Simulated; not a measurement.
# O8Dy2V2, r2SCAN: a self-consistent calculation at fixed positions

Program: an electronic-structure code (development build), plane waves with its own PAW datasets. The cell matches entry 1526060 of the Crystallography Open Database, at 0.972 times its volume per atom.

## Input

Lengths are in Å, energies in eV and positions fractional. Keys for the starting density, mixing and convergence are left out.

```yaml
crystal:
  lattice:
    - [-3.53770791, 3.53770791, 3.12663447]
    - [3.53770791, -3.53770791, 3.12663447]
    - [3.53770791, 3.53770791, -3.12663447]
  atoms:
    - { symbol: O, position: [0.509, 0.324, 0.185] }
    - { symbol: O, position: [0.074, 0.389, 0.315] }
    - { symbol: O, position: [0.139, 0.324, 0.815] }
    - { symbol: O, position: [0.074, 0.759, 0.685] }
    - { symbol: O, position: [0.241, 0.926, 0.315] }
    - { symbol: O, position: [0.676, 0.491, 0.815] }
    - { symbol: O, position: [0.611, 0.926, 0.685] }
    - { symbol: O, position: [0.676, 0.861, 0.185] }
    - { symbol: Dy, position: [0.0, 0.0, 0.0] }
    - { symbol: Dy, position: [0.75, 0.25, 0.5] }
    - { symbol: V, position: [0.5, 0.5, 0.0] }
    - { symbol: V, position: [0.25, 0.75, 0.5] }
kpoints:
  mp_grid: { grid: [4, 4, 4], shift: [0.5, 0.5, 0.5] }
magnetization:
  spin_polarized: false
scf:
  occupations: { method: gaussian, width: 0.01 }
  lower_state_search: standard
hamiltonian:
  pseudopotentials: { kind: paw }
  xc: r2scan
basis:
  ecutwfc: 500
```

## Result

- Free energy: -31626.2826 eV per cell, -2635.5235 eV per atom (its zero depends on the PAW datasets)
- Energy extrapolated to zero smearing: -31626.2802 eV per cell
- Valence electrons: 114
- k-points at the start of the run: 32 (the crystal's symmetry wasn't imposed)
- Spin: not polarised

Electrons near each atom are the smooth valence density's integral over a sphere (radii in Å: O 0.95, Dy 1.40, V 1.40). The spheres may overlap, only waves up to 11 Å⁻¹ are summed, and the values aren't ionic charges.

| Atom | Electrons |
|---|---|
| O 1 | 5.78 |
| O 2 | 5.78 |
| O 3 | 5.78 |
| O 4 | 5.78 |
| O 5 | 5.78 |
| O 6 | 5.78 |
| O 7 | 5.78 |
| O 8 | 5.78 |
| Dy 9 | 17.84 |
| Dy 10 | 17.84 |
| V 11 | 14.83 |
| V 12 | 14.83 |

Long-wave Fourier components of the smooth valence density, as its integral over the cell times exp(-iG·r), in electrons:

| h k l | d, Å | Re | Im |
|---|---|---|---|
| 1 -1 0 | 5.003 | 0.00 | -0.02 |
| 0 1 0 | 4.686 | 4.61 | -4.61 |
| 0 1 -1 | 4.686 | 4.62 | 4.62 |
| 1 0 0 | 4.686 | 4.61 | 4.61 |
| 1 0 -1 | 4.686 | 4.62 | -4.62 |
| 1 -1 1 | 3.538 | 52.0 | 0.00 |
| 1 -1 -1 | 3.538 | 52.0 | 0.00 |
| 0 1 1 | 2.823 | -3.06 | -3.06 |
| 0 1 -2 | 2.823 | -3.06 | 3.06 |
| 1 0 1 | 2.823 | -3.06 | 3.06 |
| 1 0 -2 | 2.823 | -3.06 | -3.06 |
| 1 -2 0 | 2.823 | -3.04 | 3.04 |
| 1 -2 1 | 2.823 | -3.06 | -3.06 |
| 2 -1 0 | 2.823 | -3.04 | 3.04 |

This state isn't known to be the ground state.
